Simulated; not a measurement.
# K2RuTe6, BLYP +U: a self-consistent calculation at fixed positions

Program: an electronic-structure code (development build), plane waves with its own PAW datasets. The cell is a known structure type with other elements put in, at an estimated volume. It was generated, and needn't be a real material.

## Input

Lengths are in Å, energies in eV and positions fractional. Keys for the starting density, mixing and convergence are left out.

```yaml
crystal:
  lattice:
    - [0.0, 5.137931, 5.137931]
    - [5.137931, 0.0, 5.137931]
    - [5.137931, 5.137931, 0.0]
  atoms:
    - { symbol: K, position: [0.25, 0.25, 0.25] }
    - { symbol: K, position: [0.75, 0.75, 0.75] }
    - { symbol: Ru, position: [0.0, 0.0, 0.0] }
    - { symbol: Te, position: [0.757, 0.243, 0.243] }
    - { symbol: Te, position: [0.243, 0.757, 0.243] }
    - { symbol: Te, position: [0.243, 0.757, 0.757] }
    - { symbol: Te, position: [0.757, 0.243, 0.757] }
    - { symbol: Te, position: [0.243, 0.243, 0.757] }
    - { symbol: Te, position: [0.757, 0.757, 0.243] }
kpoints:
  mp_grid: { grid: [3, 3, 3], shift: [0.0, 0.0, 0.0] }
magnetization:
  spin_polarized: true
  magnetic_field: -3.2
scf:
  occupations: { method: fermi_dirac, width: 0.0242 }
hamiltonian:
  pseudopotentials: { kind: paw }
  xc: blyp
  hubbard:
    projectors: all-electron-ortho-atomic
    sites: [{ species: Ru, l: d, u_eff: 0.62 }]
basis:
  ecutwfc: 420
```

## Result

- Free energy: -50962.3586 eV per cell, -5662.4843 eV per atom (its zero depends on the PAW datasets)
- Energy extrapolated to zero smearing: -50962.3490 eV per cell
- Valence electrons: 130
- k-points at the start of the run: 4
- Spin: collinear, with every site's spin moment under 0.01 μB

Electrons near each atom are the smooth valence density's integral over a sphere (radii in Å: K 1.40, Ru 1.40, Te 1.40). The spheres may overlap, only waves up to 11 Å⁻¹ are summed, and the values aren't ionic charges.

| Atom | Electrons |
|---|---|
| K 1 | 7.86 |
| K 2 | 7.86 |
| Ru 3 | 15.81 |
| Te 4 | 14.11 |
| Te 5 | 14.11 |
| Te 6 | 14.11 |
| Te 7 | 14.11 |
| Te 8 | 14.11 |
| Te 9 | 14.11 |

Eigenvalues of the Hubbard occupation matrices (spin up; spin down):

- Ru 3 4d: 0.64 0.64 0.85 0.85 0.85; 0.64 0.64 0.85 0.85 0.85

Long-wave Fourier components of the smooth valence density, as its integral over the cell times exp(-iG·r), in electrons:

| h k l | d, Å | Re | Im |
|---|---|---|---|
| 0 0 1 | 5.933 | 17.5 | 0.00 |
| 0 1 0 | 5.933 | 17.5 | 0.00 |
| 1 0 0 | 5.933 | 17.5 | 0.00 |
| 1 1 1 | 5.933 | 17.5 | 0.00 |
| 0 1 1 | 5.138 | 25.3 | 0.00 |
| 1 0 1 | 5.138 | 25.3 | 0.00 |
| 1 1 0 | 5.138 | 25.3 | 0.00 |
| 1 2 1 | 3.633 | 1.26 | 0.00 |
| 2 1 1 | 3.633 | 1.26 | 0.00 |
| 0 1 -1 | 3.633 | 1.26 | 0.00 |
| 1 0 -1 | 3.633 | 1.26 | 0.00 |
| 1 1 2 | 3.633 | 1.26 | 0.00 |
| 1 -1 0 | 3.633 | 1.26 | 0.00 |
| 0 1 2 | 3.098 | 9.28 | 0.00 |

This state isn't known to be the ground state.
